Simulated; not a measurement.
# Cd2O2Cl2H2, PBE0: a self-consistent calculation at fixed positions

Program: an electronic-structure code (development build), plane waves with its own PAW datasets. The cell is strained, with displaced atoms. It was generated, and needn't be a real material.

## Input

Lengths are in Å, energies in eV and positions fractional. Keys for the starting density, mixing and convergence are left out.

```yaml
crystal:
  lattice:
    - [3.673831, 0.000975, 0.011603]
    - [-1.836071, 3.18126, -0.018359]
    - [0.03239, -0.040478, 10.310133]
  atoms:
    - { symbol: Cd, position: [0.350614, 0.650179, 0.01121] }
    - { symbol: Cd, position: [0.621668, 0.322117, 0.511682] }
    - { symbol: O, position: [0.035682, 0.017748, 0.08266] }
    - { symbol: O, position: [0.995764, 0.023283, 0.578864] }
    - { symbol: Cl, position: [0.321237, 0.670483, 0.343097] }
    - { symbol: Cl, position: [0.640008, 0.356738, 0.830561] }
    - { symbol: H, position: [0.99976, 0.998968, 0.183993] }
    - { symbol: H, position: [0.976092, 0.996703, 0.681761] }
kpoints:
  mp_grid: { grid: [4, 4, 1], shift: [0, 0, 0] }
magnetization:
  spin_polarized: false
scf:
  occupations: { method: fermi_dirac }
hamiltonian:
  pseudopotentials: { kind: paw }
  xc: pbe0
basis:
  ecutwfc: 420
```

## Result

The hybrid ran on the mesh above. Its free energy and density were then corrected to a 6×6×2 mesh, by adding the change that a PBE run showed between the two meshes.

- Free energy: -19845.7695 eV per cell, -2480.7212 eV per atom (its zero depends on the PAW datasets)
- Valence electrons: 68
- k-points at the start of the run: 10
- Spin: not polarised

Electrons near each atom are the smooth valence density's integral over a sphere (radii in Å: Cd 1.40, O 0.95, Cl 1.28, H 0.66). The spheres may overlap, only waves up to 11 Å⁻¹ are summed, and the values aren't ionic charges.

| Atom | Electrons |
|---|---|
| Cd 1 | 18.62 |
| Cd 2 | 18.67 |
| O 3 | 5.79 |
| O 4 | 5.79 |
| Cl 5 | 6.25 |
| Cl 6 | 6.24 |
| H 7 | 0.85 |
| H 8 | 0.83 |

Long-wave Fourier components of the smooth valence density, as its integral over the cell times exp(-iG·r), in electrons:

| h k l | d, Å | Re | Im |
|---|---|---|---|
| 0 0 1 | 10.310 | -0.54 | 0.20 |
| 0 0 2 | 5.155 | 33.4 | -5.40 |
| 0 0 3 | 3.437 | -0.40 | -0.84 |
| 1 0 0 | 3.182 | -12.1 | -2.94 |
| 0 1 0 | 3.182 | -8.18 | -2.07 |
| 1 -1 0 | 3.181 | -1.26 | -0.30 |
| 1 -1 1 | 3.047 | 7.48 | 22.3 |
| 0 1 -1 | 3.047 | -9.02 | 20.7 |
| 1 0 1 | 3.042 | -5.85 | -19.1 |
| 1 0 -1 | 3.039 | 8.56 | -17.3 |
| 0 1 1 | 3.034 | 4.60 | 19.6 |
| 1 -1 -1 | 3.031 | -5.87 | 20.2 |
| 1 -1 2 | 2.718 | -2.34 | -8.10 |
| 0 1 -2 | 2.717 | -5.78 | 7.44 |

This state isn't known to be the ground state.
